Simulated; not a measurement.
# Er2S2Au2HoIn, PBE: a self-consistent calculation at fixed positions

Program: an electronic-structure code (development build), plane waves with its own PAW datasets. The cell is a stack of two films. It was generated, and needn't be a real material.

## Input

Lengths are in Å, energies in eV and positions fractional. Keys for the starting density, mixing and convergence are left out.

```yaml
crystal:
  lattice:
    - [4.420466, -0.043414, -0.001524]
    - [2.172636, 3.732684, -0.017437]
    - [-0.003728, -0.047094, 10.58853]
  atoms:
    - { symbol: Er, position: [0.067642, 0.562944, 0.067725] }
    - { symbol: Er, position: [0.367273, 0.955071, 0.276384] }
    - { symbol: S, position: [0.677356, 0.25235, 0.162608] }
    - { symbol: S, position: [0.008447, 0.629549, 0.397664] }
    - { symbol: Au, position: [0.922358, 0.215884, 0.559349] }
    - { symbol: Au, position: [0.671898, 0.791685, 0.778655] }
    - { symbol: Ho, position: [0.27392, 0.562833, 0.678851] }
    - { symbol: In, position: [0.978796, 0.16359, 0.893624] }
kpoints:
  mp_grid: { grid: [5, 5, 2], shift: [0.5, 0.0, 0.0] }
magnetization:
  spin_polarized: false
scf:
  occupations: { method: fermi_dirac }
  lower_state_search: "off"
hamiltonian:
  pseudopotentials: { kind: paw }
  xc: pbe
basis:
  ecutwfc: 420
```

## Result

- Free energy: -69195.7829 eV per cell, -8649.4729 eV per atom (its zero depends on the PAW datasets)
- Energy extrapolated to zero smearing: -69194.9314 eV per cell
- Valence electrons: 128
- k-points at the start of the run: 26
- Spin: not polarised

Electrons near each atom are the smooth valence density's integral over a sphere (radii in Å: Er 1.40, S 1.32, Au 1.40, Ho 1.40, In 1.40). The spheres may overlap, only waves up to 11 Å⁻¹ are summed, and the values aren't ionic charges.

| Atom | Electrons |
|---|---|
| Er 1 | 20.22 |
| Er 2 | 20.08 |
| S 3 | 5.53 |
| S 4 | 5.32 |
| Au 5 | 17.88 |
| Au 6 | 18.10 |
| Ho 7 | 19.23 |
| In 8 | 11.66 |

Long-wave Fourier components of the smooth valence density, as its integral over the cell times exp(-iG·r), in electrons:

| h k l | d, Å | Re | Im |
|---|---|---|---|
| 0 0 1 | 10.588 | 1.43 | 12.7 |
| 0 0 2 | 5.294 | -18.1 | -16.5 |
| 1 0 0 | 3.842 | 18.5 | -11.4 |
| 1 1 0 | 3.776 | -8.51 | -5.86 |
| 0 1 0 | 3.754 | -5.07 | 8.10 |
| 1 0 1 | 3.616 | -6.03 | 6.55 |
| 1 0 -1 | 3.607 | 20.5 | -4.12 |
| 1 1 -1 | 3.563 | -7.72 | -1.12 |
| 1 1 1 | 3.551 | -22.2 | 20.7 |
| 0 1 -1 | 3.548 | -3.68 | 20.3 |
| 0 0 3 | 3.529 | 8.69 | 0.36 |
| 0 1 1 | 3.528 | -9.77 | -5.64 |
| 1 0 2 | 3.115 | 25.8 | -1.55 |
| 1 0 -2 | 3.104 | 46.2 | 18.0 |

This state isn't known to be the ground state.
